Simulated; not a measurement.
# BaHSiGaSe4Lu4, PBE: a self-consistent calculation at fixed positions

Program: an electronic-structure code (development build), plane waves with its own PAW datasets. The cell is a stack of two films. It was generated, and needn't be a real material.

## Input

Lengths are in Å, energies in eV and positions fractional. Keys for the starting density, mixing and convergence are left out.

```yaml
crystal:
  lattice:
    - [4.120139, 0.020372, 0.036354]
    - [-2.042427, 3.597334, 0.00933]
    - [0.157759, 0.137832, 18.114916]
  atoms:
    - { symbol: Ba, position: [0.826569, 0.811411, 0.249581] }
    - { symbol: H, position: [0.478445, 0.135952, 0.208883] }
    - { symbol: Si, position: [0.164198, 0.485685, 0.071064] }
    - { symbol: Ga, position: [0.471298, 0.140433, 0.098903] }
    - { symbol: Se, position: [0.019659, 0.561668, 0.378287] }
    - { symbol: Se, position: [0.358095, 0.232431, 0.544607] }
    - { symbol: Se, position: [0.678077, 0.906246, 0.707579] }
    - { symbol: Se, position: [0.02831, 0.565096, 0.873295] }
    - { symbol: Lu, position: [0.680804, 0.892138, 0.459833] }
    - { symbol: Lu, position: [0.018807, 0.553455, 0.627347] }
    - { symbol: Lu, position: [0.353214, 0.239644, 0.79077] }
    - { symbol: Lu, position: [0.691101, 0.901922, 0.956406] }
kpoints:
  mp_grid: { grid: [5, 5, 1], shift: [0.5, 0.5, 0.0] }
magnetization:
  spin_polarized: false
scf:
  occupations: { method: cold, width: 0.1344 }
  lower_state_search: "off"
hamiltonian:
  pseudopotentials: { kind: paw }
  xc: pbe
basis:
  ecutwfc: 420
```

## Result

- Free energy: -91203.1378 eV per cell, -7600.2615 eV per atom (its zero depends on the PAW datasets)
- Energy extrapolated to zero smearing: -91203.1401 eV per cell
- Valence electrons: 192
- k-points at the start of the run: 13
- Spin: not polarised

Electrons near each atom are the smooth valence density's integral over a sphere (radii in Å: Ba 1.40, H 0.66, Si 1.40, Ga 1.40, Se 1.40, Lu 1.40). The spheres may overlap, only waves up to 11 Å⁻¹ are summed, and the values aren't ionic charges.

| Atom | Electrons |
|---|---|
| Ba 1 | 7.45 |
| H 2 | 0.66 |
| Si 3 | 3.37 |
| Ga 4 | 12.19 |
| Se 5 | 15.21 |
| Se 6 | 15.25 |
| Se 7 | 15.28 |
| Se 8 | 15.24 |
| Lu 9 | 22.89 |
| Lu 10 | 22.95 |
| Lu 11 | 22.93 |
| Lu 12 | 22.85 |

Long-wave Fourier components of the smooth valence density, as its integral over the cell times exp(-iG·r), in electrons:

| h k l | d, Å | Re | Im |
|---|---|---|---|
| 0 0 1 | 18.111 | -16.5 | 42.3 |
| 0 0 2 | 9.056 | 16.4 | 11.4 |
| 0 0 3 | 6.037 | -3.69 | -6.31 |
| 0 0 4 | 4.528 | -6.60 | 11.5 |
| 0 0 5 | 3.622 | 5.90 | -1.33 |
| 0 1 0 | 3.607 | 9.41 | 9.94 |
| 1 0 0 | 3.592 | -4.02 | 15.9 |
| 1 -1 0 | 3.563 | -9.85 | 9.22 |
| 0 1 1 | 3.548 | 22.8 | -13.1 |
| 1 0 1 | 3.539 | -3.39 | 0.60 |
| 0 1 -1 | 3.527 | 4.11 | -0.43 |
| 1 0 -1 | 3.509 | -24.1 | 1.41 |
| 1 -1 1 | 3.501 | 2.88 | 2.56 |
| 1 -1 -1 | 3.491 | 3.91 | -4.32 |

This state isn't known to be the ground state.
